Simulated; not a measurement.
# KReIn3, PBE with spin-orbit coupling: a self-consistent calculation at fixed positions

Program: an electronic-structure code (development build), plane waves with its own PAW datasets. The cell is a known structure type with other elements put in, at an estimated volume. It was generated, and needn't be a real material.

## Input

Lengths are in Å, energies in eV and positions fractional. Keys for the starting density, mixing and convergence are left out.

```yaml
crystal:
  lattice:
    - [4.583485, 0.0, 0.0]
    - [0.0, 4.583485, 0.0]
    - [0.0, 0.0, 4.583485]
  atoms:
    - { symbol: K, position: [0.5, 0.5, 0.5] }
    - { symbol: Re, position: [0.0, 0.0, 0.0] }
    - { symbol: In, position: [0.5, 0.0, 0.0] }
    - { symbol: In, position: [0.0, 0.5, 0.0] }
    - { symbol: In, position: [0.0, 0.0, 0.5] }
kpoints:
  mp_grid: { grid: [4, 4, 4], shift: [0.5, 0.5, 0.5] }
magnetization:
  noncollinear: true
  spin_orbit: true
scf:
  occupations: { method: cold, width: 0.1927 }
hamiltonian:
  pseudopotentials: { kind: paw_fr }
  xc: pbe
basis:
  ecutwfc: 420
```

## Result

- Free energy: -29224.1356 eV per cell, -5844.8271 eV per atom (its zero depends on the PAW datasets)
- Energy extrapolated to zero smearing: -29224.1320 eV per cell
- Valence electrons: 63
- k-points at the start of the run: 4
- Spin: spinor wavefunctions, with every site's spin moment under 0.01 μB

Electrons near each atom are the smooth valence density's integral over a sphere (radii in Å: K 1.40, Re 1.40, In 1.40). The spheres may overlap, only waves up to 11 Å⁻¹ are summed, and the values aren't ionic charges.

| Atom | Electrons |
|---|---|
| K 1 | 8.01 |
| Re 2 | 15.08 |
| In 3 | 12.23 |
| In 4 | 12.23 |
| In 5 | 12.23 |

Long-wave Fourier components of the smooth valence density, as its integral over the cell times exp(-iG·r), in electrons:

| h k l | d, Å | Re | Im |
|---|---|---|---|
| 0 0 1 | 4.583 | 15.0 | 0.00 |
| 0 1 0 | 4.583 | 15.0 | 0.00 |
| 1 0 0 | 4.583 | 15.0 | 0.00 |
| 0 1 1 | 3.241 | 6.41 | 0.00 |
| 0 1 -1 | 3.241 | 6.41 | 0.00 |
| 1 0 1 | 3.241 | 6.41 | 0.00 |
| 1 0 -1 | 3.241 | 6.41 | 0.00 |
| 1 1 0 | 3.241 | 6.41 | 0.00 |
| 1 -1 0 | 3.241 | 6.41 | 0.00 |
| 1 1 1 | 2.646 | -17.4 | 0.00 |
| 1 1 -1 | 2.646 | -17.4 | 0.00 |
| 1 -1 1 | 2.646 | -17.4 | 0.00 |
| 1 -1 -1 | 2.646 | -17.4 | 0.00 |
| 0 0 2 | 2.292 | 26.3 | 0.00 |

This state isn't known to be the ground state.
